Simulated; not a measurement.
# HgC4F6Ru2SrPd2, r2SCAN: a self-consistent calculation at fixed positions

Program: an electronic-structure code (development build), plane waves with its own PAW datasets. The cell is a stack of two films. It was generated, and needn't be a real material.

## Input

Lengths are in Å, energies in eV and positions fractional. Keys for the starting density, mixing and convergence are left out.

```yaml
crystal:
  lattice:
    - [4.640446, 0.004463, -0.001267]
    - [2.142932, 5.723017, -0.004487]
    - [-0.002628, -0.006571, 9.636459]
  atoms:
    - { symbol: Hg, position: [0.317896, 0.867276, 0.126757] }
    - { symbol: C, position: [0.182719, 0.622339, 0.21432] }
    - { symbol: C, position: [0.425196, 0.112529, 0.054523] }
    - { symbol: F, position: [0.922483, 0.613233, 0.142956] }
    - { symbol: F, position: [0.665949, 0.14453, 0.138764] }
    - { symbol: C, position: [0.265293, 0.517713, 0.329454] }
    - { symbol: C, position: [0.867345, 0.872314, 0.557983] }
    - { symbol: F, position: [0.20196, 0.313982, 0.381316] }
    - { symbol: F, position: [0.936671, 0.067278, 0.504208] }
    - { symbol: F, position: [0.549485, 0.468735, 0.425661] }
    - { symbol: F, position: [0.608604, 0.889116, 0.473793] }
    - { symbol: Ru, position: [0.710592, 0.438627, 0.87489] }
    - { symbol: Ru, position: [0.889815, 0.0435, 0.975481] }
    - { symbol: Sr, position: [0.344435, 0.09666, 0.747157] }
    - { symbol: Pd, position: [0.68666, 0.49136, 0.63736] }
    - { symbol: Pd, position: [0.101177, 0.685931, 0.828584] }
kpoints:
  mp_grid: { grid: [4, 3, 2], shift: [0.5, 0.5, 0.0] }
magnetization:
  spin_polarized: false
scf:
  occupations: { method: fermi_dirac }
  lower_state_search: "off"
hamiltonian:
  pseudopotentials: { kind: paw }
  xc: r2scan
basis:
  ecutwfc: 500
```

## Result

- Free energy: -48979.5364 eV per cell, -3061.2210 eV per atom (its zero depends on the PAW datasets)
- Energy extrapolated to zero smearing: -48979.3542 eV per cell
- Valence electrons: 156
- k-points at the start of the run: 12
- Spin: not polarised

Electrons near each atom are the smooth valence density's integral over a sphere (radii in Å: Hg 1.40, C 1.06, F 0.96, Ru 1.40, Sr 1.40, Pd 1.40). The spheres may overlap, only waves up to 11 Å⁻¹ are summed, and the values aren't ionic charges.

| Atom | Electrons |
|---|---|
| Hg 1 | 19.28 |
| C 2 | 4.78 |
| C 3 | 4.11 |
| F 4 | 6.79 |
| F 5 | 6.89 |
| C 6 | 4.51 |
| C 7 | 4.06 |
| F 8 | 6.74 |
| F 9 | 6.77 |
| F 10 | 6.72 |
| F 11 | 6.78 |
| Ru 12 | 15.05 |
| Ru 13 | 15.61 |
| Sr 14 | 8.02 |
| Pd 15 | 17.29 |
| Pd 16 | 17.20 |

Long-wave Fourier components of the smooth valence density, as its integral over the cell times exp(-iG·r), in electrons:

| h k l | d, Å | Re | Im |
|---|---|---|---|
| 0 0 1 | 9.636 | 18.9 | 10.7 |
| 0 1 0 | 5.721 | -3.48 | 9.47 |
| 0 1 -1 | 4.922 | 14.4 | 24.3 |
| 0 1 1 | 4.916 | 17.7 | -7.63 |
| 0 0 2 | 4.818 | 8.48 | -3.86 |
| 1 0 0 | 4.344 | 1.97 | 10.5 |
| 1 1 0 | 4.254 | 23.0 | -4.54 |
| 1 0 -1 | 3.960 | 30.8 | -14.3 |
| 1 0 1 | 3.960 | -7.19 | 0.14 |
| 1 1 -1 | 3.893 | 6.13 | -3.83 |
| 1 1 1 | 3.890 | 16.7 | 14.2 |
| 0 1 -2 | 3.688 | 13.2 | 8.25 |
| 0 1 2 | 3.683 | 32.7 | -25.0 |
| 1 0 -2 | 3.227 | -2.81 | 9.01 |

This state isn't known to be the ground state.
